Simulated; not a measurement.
# Rh2Nb2Cl8, a composed functional: a self-consistent calculation at fixed positions

Program: an electronic-structure code (development build), plane waves with its own PAW datasets. The cell is a slab in vacuum. It was generated, and needn't be a real material.

## Input

Lengths are in Å, energies in eV and positions fractional. Keys for the starting density, mixing and convergence are left out.

```yaml
crystal:
  lattice:
    - [8.806058, 0.0, 0.0]
    - [0.033504, 5.036078, 0.0]
    - [0.0, 0.0, 22.80459494]
  atoms:
    - { symbol: Rh, position: [0.296173, 0.97818, 0.47080022] }
    - { symbol: Rh, position: [0.966549, 0.476239, 0.54623676] }
    - { symbol: Nb, position: [0.828862, 0.004851, 0.39812247] }
    - { symbol: Nb, position: [0.430392, 0.491455, 0.61445776] }
    - { symbol: Cl, position: [0.997089, 0.993954, 0.50375937] }
    - { symbol: Cl, position: [0.254624, 0.479057, 0.49295934] }
    - { symbol: Cl, position: [0.401893, 0.981919, 0.58317] }
    - { symbol: Cl, position: [0.850975, 0.506479, 0.43048849] }
    - { symbol: Cl, position: [0.183844, 0.975053, 0.3727319] }
    - { symbol: Cl, position: [0.088171, 0.426361, 0.6272681] }
    - { symbol: Cl, position: [0.567798, 0.971134, 0.42266156] }
    - { symbol: Cl, position: [0.704601, 0.508982, 0.58160827] }
kpoints:
  mp_grid: { grid: [2, 4, 1], shift: [0.5, 0.0, 0.0] }
magnetization:
  spin_polarized: false
scf:
  occupations: { method: fermi_dirac, width: 0.1189 }
  lower_state_search: "off"
hamiltonian:
  pseudopotentials: { kind: paw }
  xc: { exchange: r2scan, correlation: pbesol }
efield:
  axis: 3
  dipole_correction: true
  amplitude: -0.268
basis:
  ecutwfc: 500
```

## Result

- Free energy: -30682.2109 eV per cell, -2556.8509 eV per atom (its zero depends on the PAW datasets)
- Energy extrapolated to zero smearing: -30681.8601 eV per cell
- Valence electrons: 116
- k-points at the start of the run: 4
- Spin: not polarised

Electrons near each atom are the smooth valence density's integral over a sphere (radii in Å: Rh 1.40, Nb 1.40, Cl 1.28). The spheres may overlap, only waves up to 11 Å⁻¹ are summed, and the values aren't ionic charges.

| Atom | Electrons |
|---|---|
| Rh 1 | 15.81 |
| Rh 2 | 16.04 |
| Nb 3 | 10.92 |
| Nb 4 | 10.90 |
| Cl 5 | 6.19 |
| Cl 6 | 6.18 |
| Cl 7 | 6.25 |
| Cl 8 | 6.24 |
| Cl 9 | 6.17 |
| Cl 10 | 6.35 |
| Cl 11 | 6.25 |
| Cl 12 | 6.26 |

Long-wave Fourier components of the smooth valence density, as its integral over the cell times exp(-iG·r), in electrons:

| h k l | d, Å | Re | Im |
|---|---|---|---|
| 0 0 1 | 22.805 | -101 | 3.18 |
| 0 0 2 | 11.402 | 62.0 | -4.18 |
| 1 0 0 | 8.806 | 11.3 | -12.2 |
| 1 0 1 | 8.215 | -5.41 | 5.99 |
| 1 0 -1 | 8.215 | -16.4 | 15.8 |
| 0 0 3 | 7.601 | -19.0 | 2.44 |
| 1 0 2 | 6.969 | 2.39 | -2.60 |
| 1 0 -2 | 6.969 | 17.7 | -14.5 |
| 1 0 3 | 5.754 | -4.68 | 6.69 |
| 1 0 -3 | 5.754 | -14.4 | 9.85 |
| 0 0 4 | 5.701 | -10.9 | 0.81 |
| 0 1 0 | 5.036 | 0.34 | -0.93 |
| 0 1 1 | 4.918 | 2.61 | -25.2 |
| 0 1 -1 | 4.918 | -4.47 | 26.1 |

This state isn't known to be the ground state.
